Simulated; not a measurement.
# Rh4Sr2, r2SCAN +U with spin-orbit coupling: a self-consistent calculation at fixed positions

Program: an electronic-structure code (development build), plane waves with its own PAW datasets. The cell matches entry 1523824 of the Crystallography Open Database, at 0.994 times its volume per atom.

## Input

Lengths are in Å, energies in eV and positions fractional. Keys for the starting density, mixing and convergence are left out.

```yaml
crystal:
  lattice:
    - [0.0, 3.839522, 3.839522]
    - [3.839522, 0.0, 3.839522]
    - [3.839522, 3.839522, 0.0]
  atoms:
    - { symbol: Rh, position: [0.625, 0.625, 0.625], spin: 1, spin_axis: [0.70711, 0.70711, 0.0] }
    - { symbol: Rh, position: [0.125, 0.625, 0.625], spin: 1, spin_axis: [0.70711, 0.70711, 0.0] }
    - { symbol: Rh, position: [0.625, 0.625, 0.125], spin: 1, spin_axis: [0.70711, 0.70711, 0.0] }
    - { symbol: Rh, position: [0.625, 0.125, 0.625], spin: 1, spin_axis: [0.70711, 0.70711, 0.0] }
    - { symbol: Sr, position: [0.0, 0.0, 0.0] }
    - { symbol: Sr, position: [0.25, 0.25, 0.25] }
kpoints:
  mp_grid: { grid: [4, 4, 4], shift: [0.0, 0.0, 0.0] }
magnetization:
  noncollinear: true
  spin_orbit: true
scf:
  occupations: { method: gaussian, width: 0.0807 }
hamiltonian:
  pseudopotentials: { kind: paw_fr }
  xc: r2scan
  hubbard:
    projectors: all-electron-ortho-atomic
    sites: [{ species: Rh, l: d, u: 2.07, j: 0.73 }]
basis:
  ecutwfc: 500
```

## Result

- Free energy: -32733.5703 eV per cell, -5455.5951 eV per atom (its zero depends on the PAW datasets)
- Energy extrapolated to zero smearing: -32733.5658 eV per cell
- Valence electrons: 88
- k-points at the start of the run: 18
- Spin: spinor wavefunctions
- Total spin moment of the cell: about (1.7, 1.7, 0.0) μB

Electrons near each atom are the smooth valence density's integral over a sphere (radii in Å: Rh 1.40, Sr 1.40). The spheres may overlap, only waves up to 11 Å⁻¹ are summed, and the values aren't ionic charges. The spin moments are the program's own, under a smooth weight round each atom that overlaps its neighbours', so an atom can show some of a neighbour's spin and they needn't add up to the total.

| Atom | Electrons | Spin moment (x, y, z), μB |
|---|---|---|
| Rh 1 | 16.32 | 0.39, 0.39, 0.00 |
| Rh 2 | 16.32 | 0.39, 0.39, 0.00 |
| Rh 3 | 16.32 | 0.39, 0.39, 0.00 |
| Rh 4 | 16.32 | 0.39, 0.39, 0.00 |
| Sr 5 | 8.19 | -0.01, -0.01, 0.00 |
| Sr 6 | 8.19 | -0.01, -0.01, 0.00 |

Eigenvalues of the Hubbard occupation matrices (spin and orbital together):

- Rh 1 4d: 0.62 0.64 0.88 0.88 0.89 0.91 0.92 0.92 0.96 0.97
- Rh 2 4d: 0.63 0.63 0.88 0.88 0.90 0.90 0.92 0.92 0.97 0.97
- Rh 3 4d: 0.62 0.64 0.88 0.88 0.89 0.91 0.92 0.92 0.96 0.97
- Rh 4 4d: 0.63 0.63 0.88 0.88 0.90 0.90 0.92 0.92 0.97 0.97

Long-wave Fourier components of the smooth valence density, as its integral over the cell times exp(-iG·r), in electrons:

| h k l | d, Å | Re | Im |
|---|---|---|---|
| 0 0 1 | 4.434 | -12.6 | 12.6 |
| 0 1 0 | 4.434 | -12.6 | 12.6 |
| 1 0 0 | 4.434 | -12.6 | 12.6 |
| 1 1 1 | 4.434 | -12.6 | -12.6 |
| 0 1 -1 | 2.715 | 7.96 | 0.00 |
| 1 0 -1 | 2.715 | 7.96 | 0.00 |
| 1 1 2 | 2.715 | 7.96 | 0.00 |
| 1 -1 0 | 2.715 | 7.96 | 0.00 |
| 1 2 1 | 2.715 | 7.96 | 0.00 |
| 2 1 1 | 2.715 | 7.96 | 0.00 |
| 0 1 2 | 2.315 | 14.8 | 14.8 |
| 0 2 1 | 2.315 | 14.8 | 14.8 |
| 1 0 2 | 2.315 | 14.8 | 14.8 |
| 1 1 -1 | 2.315 | 14.8 | -14.8 |

This state isn't known to be the ground state.
